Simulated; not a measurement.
# S8Lu4Cd2, PBE: a self-consistent calculation at fixed positions

Program: an electronic-structure code (development build), plane waves with its own PAW datasets. The cell is strained, with displaced atoms. It was generated, and needn't be a real material.

## Input

Lengths are in Å, energies in eV and positions fractional. Keys for the starting density, mixing and convergence are left out.

```yaml
crystal:
  lattice:
    - [0.075124, 5.47356, 5.312582]
    - [5.388877, 0.042564, 5.345142]
    - [5.430736, 5.547979, 0.000705]
  atoms:
    - { symbol: S, position: [0.364014, 0.354319, 0.377451] }
    - { symbol: S, position: [0.389691, 0.896824, 0.847282] }
    - { symbol: S, position: [0.385874, 0.408366, 0.846398] }
    - { symbol: S, position: [0.879169, 0.387855, 0.864915] }
    - { symbol: S, position: [0.896199, 0.317995, 0.371748] }
    - { symbol: S, position: [0.834383, 0.841417, 0.896574] }
    - { symbol: S, position: [0.371024, 0.819461, 0.381985] }
    - { symbol: S, position: [0.870026, 0.850201, 0.37729] }
    - { symbol: Lu, position: [0.620239, 0.63668, 0.673816] }
    - { symbol: Lu, position: [0.096605, 0.615049, 0.645671] }
    - { symbol: Lu, position: [0.621677, 0.617368, 0.138912] }
    - { symbol: Lu, position: [0.676235, 0.090677, 0.612011] }
    - { symbol: Cd, position: [0.987277, 0.032683, 0.964333] }
    - { symbol: Cd, position: [0.243944, 0.242785, 0.241825] }
kpoints:
  mp_grid: { grid: [3, 3, 3], shift: [0.0, 0.5, 0.5] }
magnetization:
  spin_polarized: false
scf:
  occupations: { method: fermi_dirac }
  lower_state_search: "off"
hamiltonian:
  pseudopotentials: { kind: paw }
  xc: pbe
basis:
  ecutwfc: 420
```

## Result

- Free energy: -82673.1847 eV per cell, -5905.2275 eV per atom (its zero depends on the PAW datasets)
- Energy extrapolated to zero smearing: -82673.1841 eV per cell
- Valence electrons: 188
- k-points at the start of the run: 14
- Spin: not polarised

Electrons near each atom are the smooth valence density's integral over a sphere (radii in Å: S 1.32, Lu 1.40, Cd 1.40). The spheres may overlap, only waves up to 11 Å⁻¹ are summed, and the values aren't ionic charges.

| Atom | Electrons |
|---|---|
| S 1 | 5.42 |
| S 2 | 5.56 |
| S 3 | 5.46 |
| S 4 | 5.76 |
| S 5 | 5.67 |
| S 6 | 5.65 |
| S 7 | 5.50 |
| S 8 | 5.48 |
| Lu 9 | 23.16 |
| Lu 10 | 23.06 |
| Lu 11 | 23.09 |
| Lu 12 | 23.08 |
| Cd 13 | 18.87 |
| Cd 14 | 19.10 |

Long-wave Fourier components of the smooth valence density, as its integral over the cell times exp(-iG·r), in electrons:

| h k l | d, Å | Re | Im |
|---|---|---|---|
| 1 1 1 | 6.275 | -12.2 | -21.8 |
| 0 0 1 | 6.273 | -9.76 | 22.0 |
| 0 1 0 | 6.211 | -12.2 | 14.5 |
| 1 0 0 | 6.161 | -6.47 | 22.0 |
| 1 0 1 | 5.489 | -12.0 | 4.98 |
| 0 1 1 | 5.371 | -16.0 | -0.84 |
| 1 1 0 | 5.328 | -3.89 | -4.50 |
| 1 1 2 | 3.881 | 33.7 | 22.8 |
| 0 1 -1 | 3.835 | 28.7 | -1.67 |
| 2 1 1 | 3.812 | 31.2 | -2.32 |
| 1 -1 0 | 3.798 | 33.1 | 16.0 |
| 1 2 1 | 3.795 | 32.4 | 5.79 |
| 1 0 -1 | 3.771 | 28.7 | -7.65 |
| 1 0 2 | 3.317 | 44.7 | 35.9 |

This state isn't known to be the ground state.
